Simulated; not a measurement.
# Cr2Cl4, a composed functional: a self-consistent calculation at fixed positions

Program: an electronic-structure code (development build), plane waves with its own PAW datasets. The cell matches entry 9009085 of the Crystallography Open Database, at 1.022 times its volume per atom.

## Input

Lengths are in Å, energies in eV and positions fractional. Keys for the starting density, mixing and convergence are left out.

```yaml
crystal:
  lattice:
    - [6.01720935, 0.0, 0.0]
    - [0.0, 6.67191074, 0.0]
    - [0.0, 0.0, 3.51322836]
  atoms:
    - { symbol: Cr, position: [0.0, 0.0, 0.0], spin: 3.0 }
    - { symbol: Cr, position: [0.5, 0.5, 0.5], spin: 3.0 }
    - { symbol: Cl, position: [0.278, 0.362, 0.0] }
    - { symbol: Cl, position: [0.722, 0.638, 0.0] }
    - { symbol: Cl, position: [0.778, 0.138, 0.5] }
    - { symbol: Cl, position: [0.222, 0.862, 0.5] }
kpoints:
  mp_grid: { grid: [1, 1, 2], shift: [0, 0, 0] }
magnetization:
  spin_polarized: true
scf:
  occupations: { method: cold, width: 0.0679 }
hamiltonian:
  pseudopotentials: { kind: paw }
  xc: { exchange: pbe, correlation: pbe, exx: { coeff: 0.289 } }
basis:
  ecutwfc: 420
```

## Result

The hybrid ran on the mesh above. Its free energy and density were then corrected to a 3×3×5 mesh, by adding the change that a PBE run showed between the two meshes.

- Free energy: -11084.5840 eV per cell, -1847.4307 eV per atom (its zero depends on the PAW datasets)
- Valence electrons: 56
- k-points at the start of the run: 2
- Spin: collinear
- Total spin moment of the cell: about 8.0 μB

Electrons near each atom are the smooth valence density's integral over a sphere (radii in Å: Cr 1.40, Cl 1.28). The spheres may overlap, only waves up to 11 Å⁻¹ are summed, and the values aren't ionic charges. The spin moments are the program's own, from other spheres that don't overlap.

| Atom | Electrons | Spin moment, μB |
|---|---|---|
| Cr 1 | 13.01 | 3.48 |
| Cr 2 | 13.01 | 3.48 |
| Cl 3 | 6.30 | -0.01 |
| Cl 4 | 6.30 | -0.01 |
| Cl 5 | 6.30 | -0.01 |
| Cl 6 | 6.30 | -0.01 |

Long-wave Fourier components of the smooth valence density, as its integral over the cell times exp(-iG·r), in electrons:

| h k l | d, Å | Re | Im |
|---|---|---|---|
| 1 1 0 | 4.468 | 24.8 | 0.00 |
| 1 -1 0 | 4.468 | 24.8 | 0.00 |
| 0 2 0 | 3.336 | 17.4 | 0.00 |
| 0 1 1 | 3.109 | 9.46 | 0.00 |
| 0 1 -1 | 3.109 | 9.46 | 0.00 |
| 1 0 1 | 3.034 | 16.2 | 0.00 |
| 1 0 -1 | 3.034 | 16.2 | 0.00 |
| 2 0 0 | 3.009 | 5.62 | 0.00 |
| 1 2 0 | 2.918 | 13.1 | 0.00 |
| 1 -2 0 | 2.918 | -13.1 | 0.00 |
| 1 1 1 | 2.762 | -9.30 | 0.00 |
| 1 1 -1 | 2.762 | -9.30 | 0.00 |
| 1 -1 1 | 2.762 | 9.30 | 0.00 |
| 1 -1 -1 | 2.762 | 9.30 | 0.00 |

This state isn't known to be the ground state.
